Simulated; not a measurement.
# Hg2Yb2, r2SCAN: a self-consistent calculation at fixed positions

Program: an electronic-structure code (development build), plane waves with its own PAW datasets. The cell matches entry 1523868 of the Crystallography Open Database, at 0.980 times its volume per atom.

## Input

Lengths are in Å, energies in eV and positions fractional. Keys for the starting density, mixing and convergence are left out.

```yaml
crystal:
  lattice:
    - [3.70642622, 0.0, 0.0]
    - [0.0, 7.41285244, 0.0]
    - [0.0, 0.0, 3.70642622]
  atoms:
    - { symbol: Hg, position: [0.0, 0.0, 0.0] }
    - { symbol: Hg, position: [0.0, 0.5, 0.0] }
    - { symbol: Yb, position: [0.5, 0.25, 0.5] }
    - { symbol: Yb, position: [0.5, 0.75, 0.5] }
kpoints:
  mp_grid: { grid: [5, 3, 5], shift: [0.0, 0.5, 0.0] }
magnetization:
  spin_polarized: true
scf:
  occupations: { method: fermi_dirac }
hamiltonian:
  pseudopotentials: { kind: paw }
  xc: r2scan
basis:
  ecutwfc: 500
```

## Result

- Free energy: -55270.0672 eV per cell, -13817.5168 eV per atom (its zero depends on the PAW datasets)
- Energy extrapolated to zero smearing: -55269.9650 eV per cell
- Valence electrons: 88
- k-points at the start of the run: 12
- Spin: collinear, with every site's spin moment under 0.01 μB

Electrons near each atom are the smooth valence density's integral over a sphere (radii in Å: Hg 1.40, Yb 1.40). The spheres may overlap, only waves up to 11 Å⁻¹ are summed, and the values aren't ionic charges.

| Atom | Electrons |
|---|---|
| Hg 1 | 18.70 |
| Hg 2 | 18.70 |
| Yb 3 | 22.01 |
| Yb 4 | 22.01 |

Long-wave Fourier components of the smooth valence density, as its integral over the cell times exp(-iG·r), in electrons:

| h k l | d, Å | Re | Im |
|---|---|---|---|
| 0 0 1 | 3.706 | -7.45 | 0.00 |
| 0 2 0 | 3.706 | -7.43 | 0.00 |
| 1 0 0 | 3.706 | -7.45 | 0.00 |
| 0 2 1 | 2.621 | 52.1 | 0.00 |
| 0 2 -1 | 2.621 | 52.1 | 0.00 |
| 1 0 1 | 2.621 | 52.1 | 0.00 |
| 1 0 -1 | 2.621 | 52.1 | 0.00 |
| 1 2 0 | 2.621 | 52.1 | 0.00 |
| 1 -2 0 | 2.621 | 52.1 | 0.00 |
| 1 2 1 | 2.140 | -8.76 | 0.00 |
| 1 2 -1 | 2.140 | -8.76 | 0.00 |
| 1 -2 1 | 2.140 | -8.76 | 0.00 |
| 1 -2 -1 | 2.140 | -8.76 | 0.00 |
| 0 0 2 | 1.853 | 35.5 | 0.00 |

This state isn't known to be the ground state.
